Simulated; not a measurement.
# Pd2Ga2Ce, LDA +U: a self-consistent calculation at fixed positions

Program: an electronic-structure code (development build), plane waves with its own PAW datasets. The cell is a known structure type with other elements put in, at an estimated volume. It was generated, and needn't be a real material.

## Input

Lengths are in Å, energies in eV and positions fractional. Keys for the starting density, mixing and convergence are left out.

```yaml
crystal:
  lattice:
    - [0.0, 4.27429989, 0.0]
    - [4.27429989, 0.0, 0.0]
    - [2.13715044, 2.13715044, -5.05881103]
  atoms:
    - { symbol: Pd, position: [0.75, 0.25, 0.5] }
    - { symbol: Pd, position: [0.25, 0.75, 0.5] }
    - { symbol: Ga, position: [0.39, 0.39, 0.22] }
    - { symbol: Ga, position: [0.61, 0.61, 0.78] }
    - { symbol: Ce, position: [0.0, 0.0, 0.0] }
kpoints:
  mp_grid: { grid: [5, 5, 4], shift: [0.5, 0.5, 0.0] }
magnetization:
  spin_polarized: false
scf:
  occupations: { method: fermi_dirac }
hamiltonian:
  pseudopotentials: { kind: paw }
  xc: lda
  hubbard:
    projectors: all-electron-ortho-atomic
    sites: [{ species: Ce, l: f, u: 3.4, j: 0.46 }]
basis:
  ecutwfc: 420
```

## Result

- Free energy: -27502.7098 eV per cell, -5500.5420 eV per atom (its zero depends on the PAW datasets)
- Energy extrapolated to zero smearing: -27502.5879 eV per cell
- Valence electrons: 74
- k-points at the start of the run: 33
- Spin: not polarised

Electrons near each atom are the smooth valence density's integral over a sphere (radii in Å: Pd 1.40, Ga 1.40, Ce 1.40). The spheres may overlap, only waves up to 11 Å⁻¹ are summed, and the values aren't ionic charges.

| Atom | Electrons |
|---|---|
| Pd 1 | 17.41 |
| Pd 2 | 17.41 |
| Ga 3 | 12.48 |
| Ga 4 | 12.48 |
| Ce 5 | 9.22 |

Eigenvalues of the Hubbard occupation matrices (for one spin):

- Ce 5 4f: 0.01 0.02 0.02 0.03 0.07 0.07 0.23

Long-wave Fourier components of the smooth valence density, as its integral over the cell times exp(-iG·r), in electrons:

| h k l | d, Å | Re | Im |
|---|---|---|---|
| 0 0 1 | 5.059 | -18.2 | 0.00 |
| 0 1 1 | 3.937 | -9.40 | 0.00 |
| 1 0 1 | 3.937 | -9.40 | 0.00 |
| 0 1 0 | 3.937 | -9.40 | 0.00 |
| 1 0 0 | 3.937 | -9.40 | 0.00 |
| 1 1 1 | 3.022 | -0.67 | 0.00 |
| 1 -1 0 | 3.022 | -0.67 | 0.00 |
| 0 1 2 | 2.648 | 11.6 | 0.00 |
| 0 1 -1 | 2.648 | 11.6 | 0.00 |
| 1 0 2 | 2.648 | 11.6 | 0.00 |
| 1 0 -1 | 2.648 | 11.6 | 0.00 |
| 1 1 2 | 2.595 | 26.9 | 0.00 |
| 1 -1 1 | 2.595 | 26.9 | 0.00 |
| 1 1 0 | 2.595 | 26.9 | 0.00 |

This state isn't known to be the ground state.
